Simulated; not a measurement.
# PdRh, r2SCANh: a self-consistent calculation at fixed positions

Program: an electronic-structure code (development build), plane waves with its own PAW datasets. The cell is a crystal's, with a point defect. It was generated, and needn't be a real material.

## Input

Lengths are in Å, energies in eV and positions fractional. Keys for the starting density, mixing and convergence are left out.

```yaml
crystal:
  lattice:
    - [3.128729, -0.072124, -0.009221]
    - [-0.072124, 3.113289, -0.038769]
    - [-0.009221, -0.038769, 2.965076]
  atoms:
    - { symbol: Pd, position: [0.003291, 0.013192, 0.99544] }
    - { symbol: Rh, position: [0.491099, 0.527113, 0.498619] }
kpoints:
  mp_grid: { grid: [4, 4, 5], shift: [0, 0, 0] }
magnetization:
  spin_polarized: false
scf:
  occupations: { method: fermi_dirac }
hamiltonian:
  pseudopotentials: { kind: paw }
  xc: r2scanh
basis:
  ecutwfc: 500
```

## Result

The hybrid ran on the mesh above. Its free energy and density were then corrected to a 6×6×6 mesh, by adding the change that an r2SCAN run showed between the two meshes.

- Free energy: -13399.1601 eV per cell, -6699.5801 eV per atom (its zero depends on the PAW datasets)
- Valence electrons: 35
- k-points at the start of the run: 42
- Spin: not polarised

Electrons near each atom are the smooth valence density's integral over a sphere (radii in Å: Pd 1.40, Rh 1.40). The spheres may overlap, only waves up to 11 Å⁻¹ are summed, and the values aren't ionic charges.

| Atom | Electrons |
|---|---|
| Pd 1 | 17.50 |
| Rh 2 | 16.29 |

Long-wave Fourier components of the smooth valence density, as its integral over the cell times exp(-iG·r), in electrons:

| h k l | d, Å | Re | Im |
|---|---|---|---|
| 1 0 0 | 3.126 | 0.97 | -0.87 |
| 0 1 0 | 3.110 | 1.08 | 0.88 |
| 0 0 1 | 2.964 | 0.92 | 0.24 |
| 1 -1 0 | 2.258 | 16.4 | 2.32 |
| 0 1 -1 | 2.174 | 15.7 | -2.27 |
| 1 0 -1 | 2.159 | 15.7 | -0.05 |
| 1 1 0 | 2.155 | 15.5 | -1.70 |
| 1 0 1 | 2.144 | 15.5 | 0.54 |
| 0 1 1 | 2.119 | 15.2 | -1.61 |
| 1 -1 1 | 1.808 | 0.76 | -0.74 |
| 1 -1 -1 | 1.784 | 0.75 | -0.98 |
| 1 1 -1 | 1.762 | 0.60 | -0.13 |
| 1 1 1 | 1.725 | 0.61 | 0.11 |
| 2 0 0 | 1.563 | 8.86 | 0.28 |

This state isn't known to be the ground state.
